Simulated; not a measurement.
# Rb2Na2S2, HSE06: a self-consistent calculation at fixed positions

Program: an electronic-structure code (development build), plane waves with its own PAW datasets. The cell matches entry 9007814 of the Crystallography Open Database, at 0.992 times its volume per atom.

## Input

Lengths are in Å, energies in eV and positions fractional. Keys for the starting density, mixing and convergence are left out.

```yaml
crystal:
  lattice:
    - [4.683496, 0.0, 0.0]
    - [0.0, 4.683496, 0.0]
    - [0.0, 0.0, 7.538873]
  atoms:
    - { symbol: Rb, position: [0.0, 0.5, 0.6493] }
    - { symbol: Rb, position: [0.5, 0.0, 0.3507] }
    - { symbol: Na, position: [0.0, 0.0, 0.0] }
    - { symbol: Na, position: [0.5, 0.5, 0.0] }
    - { symbol: S, position: [0.0, 0.5, 0.2056] }
    - { symbol: S, position: [0.5, 0.0, 0.7944] }
kpoints:
  mp_grid: { grid: [2, 2, 1], shift: [0, 0, 0] }
magnetization:
  spin_polarized: false
scf:
  occupations: { method: fermi_dirac, width: 0.0164 }
hamiltonian:
  pseudopotentials: { kind: paw }
  xc: hse06
basis:
  ecutwfc: 420
```

## Result

The hybrid ran on the mesh above. Its free energy and density were then corrected to a 4×4×3 mesh, by adding the change that a PBE run showed between the two meshes.

- Free energy: -11324.7471 eV per cell, -1887.4579 eV per atom (its zero depends on the PAW datasets)
- Valence electrons: 48
- k-points at the start of the run: 3
- Spin: not polarised

Electrons near each atom are the smooth valence density's integral over a sphere (radii in Å: Rb 1.40, Na 1.40, S 1.32). The spheres may overlap, only waves up to 11 Å⁻¹ are summed, and the values aren't ionic charges.

| Atom | Electrons |
|---|---|
| Rb 1 | 7.47 |
| Rb 2 | 7.47 |
| Na 3 | 8.35 |
| Na 4 | 8.35 |
| S 5 | 5.30 |
| S 6 | 5.30 |

Long-wave Fourier components of the smooth valence density, as the integral over the cell of the density times exp(-iG·r), in electrons:

| h k l | d, Å | Re | Im |
|---|---|---|---|
| 0 0 1 | 7.539 | 10.8 | 0.00 |
| 0 1 1 | 3.978 | 0.00 | -1.21 |
| 0 1 -1 | 3.978 | 0.00 | 1.21 |
| 1 0 1 | 3.978 | 0.00 | 1.21 |
| 1 0 -1 | 3.978 | 0.00 | -1.21 |
| 0 0 2 | 3.769 | 4.73 | 0.00 |
| 1 1 0 | 3.312 | -1.92 | 0.00 |
| 1 -1 0 | 3.312 | -1.92 | 0.00 |
| 1 1 1 | 3.032 | 17.0 | 0.00 |
| 1 1 -1 | 3.032 | 17.0 | 0.00 |
| 1 -1 1 | 3.032 | 17.0 | 0.00 |
| 1 -1 -1 | 3.032 | 17.0 | 0.00 |
| 0 1 2 | 2.937 | 0.00 | 10.5 |
| 0 1 -2 | 2.937 | 0.00 | -10.5 |

This state isn't known to be the ground state.
